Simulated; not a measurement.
# Bi2N4Th4, PBE: a self-consistent calculation at fixed positions

Program: an electronic-structure code (development build), plane waves with its own PAW datasets. The cell is strained, with displaced atoms. It was generated, and needn't be a real material.

## Input

Lengths are in Å, energies in eV and positions fractional. Keys for the starting density, mixing and convergence are left out.

```yaml
crystal:
  lattice:
    - [0.004533, 8.176911, -0.032558]
    - [4.098453, 0.002266, -0.015319]
    - [2.075961, 2.072566, -6.843428]
  atoms:
    - { symbol: Bi, position: [0.016542, 0.955125, 0.998884] }
    - { symbol: Bi, position: [0.51668, 0.067699, 0.976247] }
    - { symbol: "N", position: [0.141536, 0.704382, 0.503189] }
    - { symbol: "N", position: [0.625172, 0.758159, 0.489081] }
    - { symbol: "N", position: [0.395174, 0.261517, 0.472566] }
    - { symbol: "N", position: [0.872995, 0.239115, 0.475973] }
    - { symbol: Th, position: [0.17789, 0.307654, 0.338216] }
    - { symbol: Th, position: [0.686129, 0.317933, 0.326171] }
    - { symbol: Th, position: [0.328272, 0.675738, 0.703159] }
    - { symbol: Th, position: [0.824635, 0.672275, 0.693651] }
kpoints:
  mp_grid: { grid: [3, 5, 3], shift: [0.5, 0.0, 0.0] }
magnetization:
  spin_polarized: false
scf:
  occupations: { method: fermi_dirac }
  lower_state_search: "off"
hamiltonian:
  pseudopotentials: { kind: paw }
  xc: pbe
basis:
  ecutwfc: 420
```

## Result

- Free energy: -79276.5071 eV per cell, -7927.6507 eV per atom (its zero depends on the PAW datasets)
- Energy extrapolated to zero smearing: -79276.4381 eV per cell
- Valence electrons: 98
- k-points at the start of the run: 23
- Spin: not polarised

Electrons near each atom are the smooth valence density's integral over a sphere (radii in Å: Bi 1.40, N 1.02, Th 1.40). The spheres may overlap, only waves up to 11 Å⁻¹ are summed, and the values aren't ionic charges.

| Atom | Electrons |
|---|---|
| Bi 1 | 12.92 |
| Bi 2 | 12.93 |
| N 3 | 4.91 |
| N 4 | 4.90 |
| N 5 | 4.90 |
| N 6 | 5.00 |
| Th 7 | 8.74 |
| Th 8 | 8.89 |
| Th 9 | 8.56 |
| Th 10 | 8.54 |

Long-wave Fourier components of the smooth valence density, as the integral over the cell of the density times exp(-iG·r), in electrons:

| h k l | d, Å | Re | Im |
|---|---|---|---|
| 1 0 0 | 7.816 | -0.59 | 0.51 |
| 0 0 1 | 6.827 | -8.31 | 1.65 |
| 1 0 1 | 6.107 | 1.00 | -2.02 |
| 1 0 -1 | 4.525 | -0.21 | 1.34 |
| 0 1 1 | 3.933 | 3.72 | 1.09 |
| 2 0 1 | 3.925 | 10.3 | -0.92 |
| 0 1 0 | 3.917 | 8.01 | -2.02 |
| 2 0 0 | 3.908 | 5.36 | -3.56 |
| 1 1 1 | 3.638 | 0.64 | 4.40 |
| 1 -1 0 | 3.628 | -1.20 | -5.22 |
| 1 0 2 | 3.532 | 0.17 | -3.39 |
| 0 0 2 | 3.414 | 19.9 | 8.19 |
| 1 -1 -1 | 3.401 | 0.14 | -6.13 |
| 1 1 0 | 3.388 | 1.28 | 6.66 |

This state isn't known to be the ground state.
